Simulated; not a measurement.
# Co4Ce4Ge4, PBE +U: a self-consistent calculation at fixed positions

Program: an electronic-structure code (development build), plane waves with its own PAW datasets. The cell is a known structure type with other elements put in, at an estimated volume. It was generated, and needn't be a real material.

## Input

Lengths are in Å, energies in eV and positions fractional. Keys for the starting density, mixing and convergence are left out.

```yaml
crystal:
  lattice:
    - [4.13273602, 0.0, 0.0]
    - [0.0, 4.13273602, 0.0]
    - [0.0, 0.0, 13.850676]
  atoms:
    - { symbol: Co, position: [0.0, 0.0, 0.0] }
    - { symbol: Co, position: [0.0, 0.0, 0.5] }
    - { symbol: Co, position: [0.5, 0.5, 0.0] }
    - { symbol: Co, position: [0.5, 0.5, 0.5] }
    - { symbol: Ce, position: [0.0, 0.5, 0.165] }
    - { symbol: Ce, position: [0.0, 0.5, 0.665] }
    - { symbol: Ce, position: [0.5, 0.0, 0.335] }
    - { symbol: Ce, position: [0.5, 0.0, 0.835] }
    - { symbol: Ge, position: [0.0, 0.5, 0.415] }
    - { symbol: Ge, position: [0.0, 0.5, 0.915] }
    - { symbol: Ge, position: [0.5, 0.0, 0.085] }
    - { symbol: Ge, position: [0.5, 0.0, 0.585] }
kpoints:
  mp_grid: { grid: [4, 4, 2], shift: [0.5, 0.5, 0.5] }
magnetization:
  spin_polarized: true
scf:
  occupations: { method: fermi_dirac }
hamiltonian:
  pseudopotentials: { kind: paw }
  xc: pbe
  hubbard:
    projectors: all-electron-ortho-atomic
    sites:
      - { species: Ce, l: f, u_eff: 6.41 }
      - { species: Co, l: d, u_eff: 3.39 }
basis:
  ecutwfc: 420
```

## Result

- Free energy: -63981.1911 eV per cell, -5331.7659 eV per atom (its zero depends on the PAW datasets)
- Energy extrapolated to zero smearing: -63981.0759 eV per cell
- Valence electrons: 172
- k-points at the start of the run: 16 (the crystal's symmetry wasn't imposed)
- Spin: collinear
- Total spin moment of the cell: about 12.2 μB

Electrons near each atom are the smooth valence density's integral over a sphere (radii in Å: Co 1.39, Ce 1.40, Ge 1.40). The spheres may overlap, only waves up to 11 Å⁻¹ are summed, and the values aren't ionic charges. The spin moments are the program's own, from other spheres that don't overlap.

| Atom | Electrons | Spin moment, μB |
|---|---|---|
| Co 1 | 16.82 | 1.62 |
| Co 2 | 16.82 | 1.62 |
| Co 3 | 16.82 | 1.63 |
| Co 4 | 16.82 | 1.62 |
| Ce 5 | 9.44 | 1.11 |
| Ce 6 | 9.44 | 1.11 |
| Ce 7 | 9.44 | 1.11 |
| Ce 8 | 9.44 | 1.11 |
| Ge 9 | 13.30 | -0.01 |
| Ge 10 | 13.30 | -0.01 |
| Ge 11 | 13.30 | -0.01 |
| Ge 12 | 13.30 | -0.01 |

Long-wave Fourier components of the smooth valence density, as its integral over the cell times exp(-iG·r), in electrons:

| h k l | d, Å | Re | Im |
|---|---|---|---|
| 0 0 2 | 6.925 | 69.9 | 0.00 |
| 0 1 2 | 3.549 | 0.00 | -16.6 |
| 0 1 -2 | 3.549 | 0.00 | 16.6 |
| 1 0 2 | 3.549 | 0.00 | 16.6 |
| 1 0 -2 | 3.549 | 0.00 | -16.6 |
| 0 0 4 | 3.463 | 18.7 | 0.00 |
| 1 1 0 | 2.922 | -5.92 | 0.00 |
| 1 -1 0 | 2.922 | -5.92 | 0.00 |
| 1 1 2 | 2.692 | 37.2 | 0.00 |
| 1 1 -2 | 2.692 | 37.2 | 0.00 |
| 1 -1 2 | 2.692 | 37.2 | 0.00 |
| 1 -1 -2 | 2.692 | 37.2 | 0.00 |
| 0 1 4 | 2.654 | 0.00 | -42.4 |
| 0 1 -4 | 2.654 | 0.00 | 42.4 |

A later search on this cell and these settings reached a lower state, so the state above isn't the ground state. An open f shell has many self-consistent states, and a run often ends in a higher one.
